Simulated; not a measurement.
# Sn2F4N4H8Pt, LDA: a self-consistent calculation at fixed positions

Program: an electronic-structure code (development build), plane waves with its own PAW datasets. The cell is a crystal's, with a point defect. It was generated, and needn't be a real material.

## Input

Lengths are in Å, energies in eV and positions fractional. Keys for the starting density, mixing and convergence are left out.

```yaml
crystal:
  lattice:
    - [-0.027682, 6.57297, 0.030735]
    - [5.545682, -1.666021, -0.042732]
    - [1.446049, -0.02877, -4.904726]
  atoms:
    - { symbol: Sn, position: [0.01069, 0.007694, 0.995797] }
    - { symbol: Sn, position: [0.484077, 0.991499, 0.000997] }
    - { symbol: F, position: [0.413765, 0.764597, 0.741999] }
    - { symbol: F, position: [0.93411, 0.75809, 0.781167] }
    - { symbol: F, position: [0.053771, 0.227758, 0.234438] }
    - { symbol: F, position: [0.557642, 0.242975, 0.280992] }
    - { symbol: "N", position: [0.289749, 0.22392, 0.767565] }
    - { symbol: "N", position: [0.799023, 0.203015, 0.802265] }
    - { symbol: "N", position: [0.185338, 0.789839, 0.23321] }
    - { symbol: "N", position: [0.685255, 0.773494, 0.223298] }
    - { symbol: H, position: [0.300688, 0.205617, 0.558675] }
    - { symbol: H, position: [0.820358, 0.264029, 0.502365] }
    - { symbol: H, position: [0.190547, 0.766915, 0.466092] }
    - { symbol: H, position: [0.718562, 0.806189, 0.428144] }
    - { symbol: H, position: [0.360441, 0.434587, 0.758516] }
    - { symbol: H, position: [0.860351, 0.405656, 0.761819] }
    - { symbol: H, position: [0.145277, 0.59516, 0.231575] }
    - { symbol: H, position: [0.655992, 0.627085, 0.198958] }
    - { symbol: Pt, position: [0.167381, 0.481949, 0.624435] }
kpoints:
  mp_grid: { grid: [3, 4, 4], shift: [0.5, 0.0, 0.0] }
magnetization:
  spin_polarized: false
scf:
  occupations: { method: methfessel_paxton, width: 0.0659 }
  lower_state_search: "off"
hamiltonian:
  pseudopotentials: { kind: paw }
  xc: lda
basis:
  ecutwfc: 420
```

## Result

- Free energy: -28794.5178 eV per cell, -1515.5009 eV per atom (its zero depends on the PAW datasets)
- Energy extrapolated to zero smearing: -28794.5178 eV per cell
- Valence electrons: 102
- k-points at the start of the run: 26
- Spin: not polarised

Electrons near each atom are the smooth valence density's integral over a sphere (radii in Å: Sn 1.40, F 0.96, N 1.02, H 0.66, Pt 1.40). The spheres may overlap, only waves up to 11 Å⁻¹ are summed, and the values aren't ionic charges.

| Atom | Electrons |
|---|---|
| Sn 1 | 12.93 |
| Sn 2 | 12.46 |
| F 3 | 6.71 |
| F 4 | 6.69 |
| F 5 | 6.70 |
| F 6 | 6.62 |
| N 7 | 5.40 |
| N 8 | 4.99 |
| N 9 | 5.21 |
| N 10 | 5.34 |
| H 11 | 0.78 |
| H 12 | 0.46 |
| H 13 | 0.87 |
| H 14 | 0.75 |
| H 15 | 0.92 |
| H 16 | 0.85 |
| H 17 | 0.85 |
| H 18 | 1.30 |
| Pt 19 | 17.88 |

Long-wave Fourier components of the smooth valence density, as its integral over the cell times exp(-iG·r), in electrons:

| h k l | d, Å | Re | Im |
|---|---|---|---|
| 1 0 0 | 6.269 | 8.86 | -16.3 |
| 0 1 0 | 5.303 | 11.2 | -1.36 |
| 0 0 1 | 4.895 | 12.3 | 10.2 |
| 1 -1 0 | 4.827 | -5.71 | 12.5 |
| 0 1 1 | 4.262 | 24.9 | -7.51 |
| 1 0 1 | 4.010 | 8.03 | 13.2 |
| 1 -1 -1 | 3.852 | 13.8 | -3.76 |
| 1 0 -1 | 3.723 | -10.9 | 2.49 |
| 1 1 0 | 3.556 | -6.29 | 7.56 |
| 1 1 1 | 3.269 | -3.07 | -14.3 |
| 0 1 -1 | 3.170 | 30.6 | 10.1 |
| 2 -1 0 | 3.144 | 27.6 | 10.7 |
| 2 0 0 | 3.134 | 12.5 | -8.70 |
| 1 -1 1 | 3.132 | -3.30 | -11.0 |

This state isn't known to be the ground state.
